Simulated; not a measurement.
# Sb4Te6, PBE: a self-consistent calculation at fixed positions

Program: an electronic-structure code (development build), plane waves with its own PAW datasets. The cell is a known structure type with other elements put in, then strained and with its atoms displaced. It was generated, and needn't be a real material.

## Input

Lengths are in Å, energies in eV and positions fractional. Keys for the starting density, mixing and convergence are left out.

```yaml
crystal:
  lattice:
    - [-0.022738, 4.261398, 0.080718]
    - [7.341805, -2.171271, -0.216181]
    - [1.145378, -0.202523, -10.313953]
  atoms:
    - { symbol: Sb, position: [0.625185, 0.227563, 0.555192] }
    - { symbol: Sb, position: [0.340959, 0.77028, 0.45208] }
    - { symbol: Sb, position: [0.194658, 0.421818, 0.876274] }
    - { symbol: Sb, position: [0.820934, 0.603649, 0.140248] }
    - { symbol: Te, position: [0.041082, 0.0586, 0.718249] }
    - { symbol: Te, position: [0.952738, 0.936407, 0.281781] }
    - { symbol: Te, position: [0.768117, 0.579019, 0.654738] }
    - { symbol: Te, position: [0.224917, 0.447389, 0.334904] }
    - { symbol: Te, position: [0.372962, 0.749049, 0.967251] }
    - { symbol: Te, position: [0.633676, 0.250898, 0.026619] }
kpoints:
  mp_grid: { grid: [5, 3, 2], shift: [0.0, 0.5, 0.5] }
magnetization:
  spin_polarized: false
scf:
  occupations: { method: fermi_dirac }
  lower_state_search: "off"
hamiltonian:
  pseudopotentials: { kind: paw }
  xc: pbe
basis:
  ecutwfc: 420
```

## Result

- Free energy: -67818.1219 eV per cell, -6781.8122 eV per atom (its zero depends on the PAW datasets)
- Energy extrapolated to zero smearing: -67818.1110 eV per cell
- Valence electrons: 156
- k-points at the start of the run: 15
- Spin: not polarised

Electrons near each atom are the smooth valence density's integral over a sphere (radii in Å: Sb 1.40, Te 1.40). The spheres may overlap, only waves up to 11 Å⁻¹ are summed, and the values aren't ionic charges.

| Atom | Electrons |
|---|---|
| Sb 1 | 12.96 |
| Sb 2 | 12.99 |
| Sb 3 | 13.08 |
| Sb 4 | 13.02 |
| Te 5 | 14.05 |
| Te 6 | 14.09 |
| Te 7 | 14.06 |
| Te 8 | 14.10 |
| Te 9 | 14.16 |
| Te 10 | 14.11 |

Long-wave Fourier components of the smooth valence density, as the integral over the cell of the density times exp(-iG·r), in electrons:

| h k l | d, Å | Re | Im |
|---|---|---|---|
| 0 0 1 | 10.278 | -0.23 | -0.33 |
| 0 1 0 | 7.266 | -18.6 | 4.41 |
| 0 1 1 | 6.347 | 4.55 | 0.23 |
| 0 1 -1 | 5.591 | -22.9 | -2.53 |
| 0 0 2 | 5.139 | 6.27 | -0.44 |
| 0 1 2 | 4.489 | -12.5 | -3.14 |
| 1 -1 0 | 4.094 | -2.06 | -0.62 |
| 1 0 0 | 4.080 | 4.52 | -1.01 |
| 0 1 -2 | 3.954 | -2.38 | -0.10 |
| 1 -1 -1 | 3.904 | -5.77 | 2.09 |
| 1 0 1 | 3.794 | -3.74 | -2.40 |
| 1 0 -1 | 3.791 | -2.65 | 2.53 |
| 1 -1 1 | 3.710 | -3.28 | 3.80 |
| 0 2 0 | 3.633 | -2.82 | -3.53 |

This state isn't known to be the ground state.
